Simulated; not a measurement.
# Ge2Zn2Na4, PBE: a self-consistent calculation at fixed positions

Program: an electronic-structure code (development build), plane waves with its own PAW datasets. The cell is disordered. It was generated, and needn't be a real material.

## Input

Lengths are in Å, energies in eV and positions fractional. Keys for the starting density, mixing and convergence are left out.

```yaml
crystal:
  lattice:
    - [5.803681, 0.710589, -1.244725]
    - [0.425206, 5.853825, 1.066915]
    - [0.871616, -0.203396, 5.665901]
  atoms:
    - { symbol: Ge, position: [0.685508, 0.451093, 0.950879] }
    - { symbol: Ge, position: [0.19615, 0.478904, 0.196509] }
    - { symbol: Zn, position: [0.098559, 0.041818, 0.352978] }
    - { symbol: Zn, position: [0.476835, 0.919603, 0.781367] }
    - { symbol: Na, position: [0.983656, 0.957898, 0.87048] }
    - { symbol: Na, position: [0.581739, 0.902348, 0.290555] }
    - { symbol: Na, position: [0.709254, 0.357331, 0.467601] }
    - { symbol: Na, position: [0.236233, 0.395375, 0.712396] }
kpoints:
  mp_grid: { grid: [3, 3, 3], shift: [0.0, 0.5, 0.0] }
magnetization:
  spin_polarized: false
scf:
  occupations: { method: fermi_dirac }
  lower_state_search: "off"
hamiltonian:
  pseudopotentials: { kind: paw }
  xc: pbe
basis:
  ecutwfc: 420
```

## Result

- Free energy: -21172.2671 eV per cell, -2646.5334 eV per atom (its zero depends on the PAW datasets)
- Energy extrapolated to zero smearing: -21172.2023 eV per cell
- Valence electrons: 88
- k-points at the start of the run: 14
- Spin: not polarised

Electrons near each atom are the smooth valence density's integral over a sphere (radii in Å: Ge 1.40, Zn 1.40, Na 1.40). The spheres may overlap, only waves up to 11 Å⁻¹ are summed, and the values aren't ionic charges.

| Atom | Electrons |
|---|---|
| Ge 1 | 12.57 |
| Ge 2 | 12.57 |
| Zn 3 | 10.99 |
| Zn 4 | 10.98 |
| Na 5 | 8.30 |
| Na 6 | 8.25 |
| Na 7 | 8.32 |
| Na 8 | 8.30 |

Long-wave Fourier components of the smooth valence density, as its integral over the cell times exp(-iG·r), in electrons:

| h k l | d, Å | Re | Im |
|---|---|---|---|
| 1 0 0 | 5.889 | -3.01 | -3.58 |
| 0 1 0 | 5.819 | -1.55 | -7.51 |
| 0 0 1 | 5.647 | 5.37 | -1.74 |
| 1 1 0 | 4.517 | 2.08 | -7.76 |
| 0 1 1 | 4.433 | -10.0 | 8.61 |
| 1 0 -1 | 4.266 | 3.46 | 12.2 |
| 1 0 1 | 3.910 | -5.81 | -4.13 |
| 1 -1 0 | 3.843 | 2.49 | 5.42 |
| 0 1 -1 | 3.756 | -7.24 | 3.02 |
| 1 1 1 | 3.637 | 4.14 | 2.59 |
| 1 -1 -1 | 3.453 | -5.04 | -1.92 |
| 1 1 -1 | 3.428 | -1.73 | 1.75 |
| 1 -1 1 | 2.958 | 8.78 | -2.02 |
| 2 0 0 | 2.945 | -5.75 | -27.0 |

This state isn't known to be the ground state.
